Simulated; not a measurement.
# Eu2Si2Cd2S8, a composed functional: a self-consistent calculation at fixed positions

Program: an electronic-structure code (development build), plane waves with its own PAW datasets. The cell is a known structure type with other elements put in, at an estimated volume. It was generated, and needn't be a real material.

## Input

Lengths are in Å, energies in eV and positions fractional. Keys for the starting density, mixing and convergence are left out.

```yaml
crystal:
  lattice:
    - [-10.328761, 0.0, 0.0]
    - [0.0, -5.118935, 3.235134]
    - [0.0, 5.118935, 3.235134]
  atoms:
    - { symbol: Eu, position: [0.0, 0.0, 0.0] }
    - { symbol: Eu, position: [0.5, 0.0, 0.0] }
    - { symbol: Si, position: [0.75, 0.72854, 0.29418] }
    - { symbol: Si, position: [0.25, 0.29418, 0.72854] }
    - { symbol: Cd, position: [0.75, 0.38368, 0.72398] }
    - { symbol: Cd, position: [0.25, 0.72398, 0.38368] }
    - { symbol: S, position: [0.92186, 0.52966, 0.07354] }
    - { symbol: S, position: [0.07814, 0.07354, 0.52966] }
    - { symbol: S, position: [0.57814, 0.52966, 0.07354] }
    - { symbol: S, position: [0.42186, 0.07354, 0.52966] }
    - { symbol: S, position: [0.75, 0.09744, 0.28736] }
    - { symbol: S, position: [0.25, 0.28736, 0.09744] }
    - { symbol: S, position: [0.75, 0.80899, 0.68521] }
    - { symbol: S, position: [0.25, 0.68521, 0.80899] }
kpoints:
  mp_grid: { grid: [2, 4, 4], shift: [0.5, 0.0, 0.0] }
magnetization:
  spin_polarized: false
scf:
  occupations: { method: fermi_dirac }
  lower_state_search: "off"
hamiltonian:
  pseudopotentials: { kind: paw }
  xc:
    exchange: { pbe: { weight: 1.0, kappa: 1.225, mu: 0.1131 } }
    correlation: pbesol
basis:
  ecutwfc: 420
```

## Result

- Free energy: -41969.7289 eV per cell, -2997.8378 eV per atom (its zero depends on the PAW datasets)
- Energy extrapolated to zero smearing: -41968.7716 eV per cell
- Valence electrons: 130
- k-points at the start of the run: 7
- Spin: not polarised

Electrons near each atom are the smooth valence density's integral over a sphere (radii in Å: Eu 1.40, Si 1.40, Cd 1.40, S 1.32). The spheres may overlap, only waves up to 11 Å⁻¹ are summed, and the values aren't ionic charges.

| Atom | Electrons |
|---|---|
| Eu 1 | 14.66 |
| Eu 2 | 14.66 |
| Si 3 | 3.63 |
| Si 4 | 3.63 |
| Cd 5 | 18.72 |
| Cd 6 | 18.72 |
| S 7 | 5.31 |
| S 8 | 5.31 |
| S 9 | 5.31 |
| S 10 | 5.31 |
| S 11 | 5.37 |
| S 12 | 5.37 |
| S 13 | 5.34 |
| S 14 | 5.34 |

Long-wave Fourier components of the smooth valence density, as its integral over the cell times exp(-iG·r), in electrons:

| h k l | d, Å | Re | Im |
|---|---|---|---|
| 0 0 1 | 5.470 | 12.5 | 4.59 |
| 0 1 0 | 5.470 | 12.5 | 4.59 |
| 2 0 0 | 5.164 | -20.4 | 0.00 |
| 0 1 -1 | 5.119 | -3.77 | 0.00 |
| 1 0 1 | 4.834 | -18.9 | 9.31 |
| 1 0 -1 | 4.834 | 18.9 | 9.31 |
| 1 1 0 | 4.834 | 18.9 | -9.31 |
| 1 -1 0 | 4.834 | -18.9 | -9.31 |
| 1 1 -1 | 4.587 | -25.8 | 0.00 |
| 1 -1 1 | 4.587 | 25.8 | 0.00 |
| 2 0 1 | 3.755 | 35.0 | -7.07 |
| 2 0 -1 | 3.755 | 35.0 | 7.07 |
| 2 1 0 | 3.755 | 35.0 | -7.07 |
| 2 -1 0 | 3.755 | 35.0 | 7.07 |

This state isn't known to be the ground state.
